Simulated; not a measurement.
# W2Cd2F10, r2SCAN: a self-consistent calculation at fixed positions

Program: an electronic-structure code (development build), plane waves with its own PAW datasets. The cell is a known structure type with other elements put in, at an estimated volume. It was generated, and needn't be a real material.

## Input

Lengths are in Å, energies in eV and positions fractional. Keys for the starting density, mixing and convergence are left out.

```yaml
crystal:
  lattice:
    - [4.640791, 3.296659, 0.0]
    - [4.640791, -3.296659, 0.0]
    - [3.325429, 0.0, -6.984453]
  atoms:
    - { symbol: W, position: [0.0, 0.0, 0.0] }
    - { symbol: W, position: [0.0, 0.0, 0.5] }
    - { symbol: Cd, position: [0.4993, 0.5007, 0.75] }
    - { symbol: Cd, position: [0.5007, 0.4993, 0.25] }
    - { symbol: F, position: [0.9203, 0.0797, 0.75] }
    - { symbol: F, position: [0.0797, 0.9203, 0.25] }
    - { symbol: F, position: [0.718, 0.313, 0.0334] }
    - { symbol: F, position: [0.687, 0.282, 0.4666] }
    - { symbol: F, position: [0.282, 0.687, 0.9666] }
    - { symbol: F, position: [0.313, 0.718, 0.5334] }
    - { symbol: F, position: [0.2727, 0.2067, 0.8765] }
    - { symbol: F, position: [0.7933, 0.7273, 0.6235] }
    - { symbol: F, position: [0.7273, 0.7933, 0.1235] }
    - { symbol: F, position: [0.2067, 0.2727, 0.3765] }
kpoints:
  mp_grid: { grid: [4, 4, 3], shift: [0.5, 0.5, 0.5] }
magnetization:
  spin_polarized: false
scf:
  occupations: { method: gaussian, width: 0.0368 }
  lower_state_search: "off"
hamiltonian:
  pseudopotentials: { kind: paw }
  xc: r2scan
basis:
  ecutwfc: 500
```

## Result

- Free energy: -45427.6442 eV per cell, -3244.8317 eV per atom (its zero depends on the PAW datasets)
- Energy extrapolated to zero smearing: -45427.6343 eV per cell
- Valence electrons: 138
- k-points at the start of the run: 16
- Spin: not polarised

Electrons near each atom are the smooth valence density's integral over a sphere (radii in Å: W 1.40, Cd 1.40, F 0.96). The spheres may overlap, only waves up to 11 Å⁻¹ are summed, and the values aren't ionic charges.

| Atom | Electrons |
|---|---|
| W 1 | 12.77 |
| W 2 | 12.77 |
| Cd 3 | 18.68 |
| Cd 4 | 18.68 |
| F 5 | 6.81 |
| F 6 | 6.81 |
| F 7 | 6.79 |
| F 8 | 6.79 |
| F 9 | 6.79 |
| F 10 | 6.79 |
| F 11 | 6.75 |
| F 12 | 6.75 |
| F 13 | 6.75 |
| F 14 | 6.75 |

Long-wave Fourier components of the smooth valence density, as its integral over the cell times exp(-iG·r), in electrons:

| h k l | d, Å | Re | Im |
|---|---|---|---|
| 0 1 0 | 5.182 | -7.10 | 0.00 |
| 1 0 0 | 5.182 | -7.10 | 0.00 |
| 0 1 1 | 4.819 | 2.13 | 0.00 |
| 1 0 1 | 4.819 | -2.13 | 0.00 |
| 1 1 0 | 4.190 | 62.9 | 0.00 |
| 1 0 -1 | 3.716 | -0.72 | 0.00 |
| 0 1 -1 | 3.716 | 0.72 | 0.00 |
| 1 1 2 | 3.531 | -2.59 | 0.00 |
| 0 0 2 | 3.492 | -2.53 | 0.00 |
| 0 1 2 | 3.336 | 51.1 | 0.00 |
| 1 0 2 | 3.336 | 51.1 | 0.00 |
| 1 -1 0 | 3.297 | 52.6 | 0.00 |
| 1 -1 1 | 2.981 | -5.71 | 0.00 |
| 1 -1 -1 | 2.981 | 5.71 | 0.00 |

This state isn't known to be the ground state.
